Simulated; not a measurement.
# Ge6Ta3, PBE: a self-consistent calculation at fixed positions

Program: an electronic-structure code (development build), plane waves with its own PAW datasets. The cell is strained, with displaced atoms. It was generated, and needn't be a real material.

## Input

Lengths are in Å, energies in eV and positions fractional. Keys for the starting density, mixing and convergence are left out.

```yaml
crystal:
  lattice:
    - [2.467424, 4.232421, 0.058756]
    - [-2.447789, 4.221085, -0.030987]
    - [0.122311, 0.021851, 7.070259]
  atoms:
    - { symbol: Ge, position: [0.118235, 0.152314, 0.446422] }
    - { symbol: Ge, position: [0.851211, 0.296433, 0.842229] }
    - { symbol: Ge, position: [0.651937, 0.188385, 0.119257] }
    - { symbol: Ge, position: [0.929309, 0.801297, 0.536608] }
    - { symbol: Ge, position: [0.130941, 0.727799, 0.847864] }
    - { symbol: Ge, position: [0.268008, 0.859172, 0.186684] }
    - { symbol: Ta, position: [0.475224, 0.54191, 0.511154] }
    - { symbol: Ta, position: [0.484681, 0.085605, 0.836988] }
    - { symbol: Ta, position: [0.033144, 0.4627, 0.208338] }
kpoints:
  mp_grid: { grid: [4, 4, 3], shift: [0.5, 0.5, 0.0] }
magnetization:
  spin_polarized: false
scf:
  occupations: { method: fermi_dirac }
  lower_state_search: "off"
hamiltonian:
  pseudopotentials: { kind: paw }
  xc: pbe
basis:
  ecutwfc: 420
```

## Result

- Free energy: -55561.4842 eV per cell, -6173.4982 eV per atom (its zero depends on the PAW datasets)
- Energy extrapolated to zero smearing: -55561.4196 eV per cell
- Valence electrons: 123
- k-points at the start of the run: 24
- Spin: not polarised

Electrons near each atom are the smooth valence density's integral over a sphere (radii in Å: Ge 1.40, Ta 1.40). The spheres may overlap, only waves up to 11 Å⁻¹ are summed, and the values aren't ionic charges.

| Atom | Electrons |
|---|---|
| Ge 1 | 13.82 |
| Ge 2 | 13.38 |
| Ge 3 | 13.44 |
| Ge 4 | 13.49 |
| Ge 5 | 13.35 |
| Ge 6 | 13.48 |
| Ta 7 | 11.30 |
| Ta 8 | 11.41 |
| Ta 9 | 11.55 |

Long-wave Fourier components of the smooth valence density, as its integral over the cell times exp(-iG·r), in electrons:

| h k l | d, Å | Re | Im |
|---|---|---|---|
| 0 0 1 | 7.067 | 1.70 | -1.15 |
| 1 0 0 | 4.256 | 16.2 | -8.24 |
| 0 1 0 | 4.239 | 7.06 | -4.32 |
| 1 1 0 | 4.227 | 16.9 | 3.86 |
| 1 0 1 | 3.702 | -17.5 | 6.39 |
| 0 1 -1 | 3.680 | 6.15 | -8.95 |
| 1 1 1 | 3.637 | -6.31 | 8.44 |
| 1 1 -1 | 3.617 | 12.9 | 3.57 |
| 1 0 -1 | 3.592 | 0.53 | 3.99 |
| 0 1 1 | 3.592 | 0.30 | -11.1 |
| 0 0 2 | 3.533 | 0.65 | 5.46 |
| 1 0 2 | 2.765 | 6.56 | 15.6 |
| 0 1 -2 | 2.752 | -5.43 | 2.13 |
| 1 1 2 | 2.719 | 13.4 | 3.33 |

This state isn't known to be the ground state.
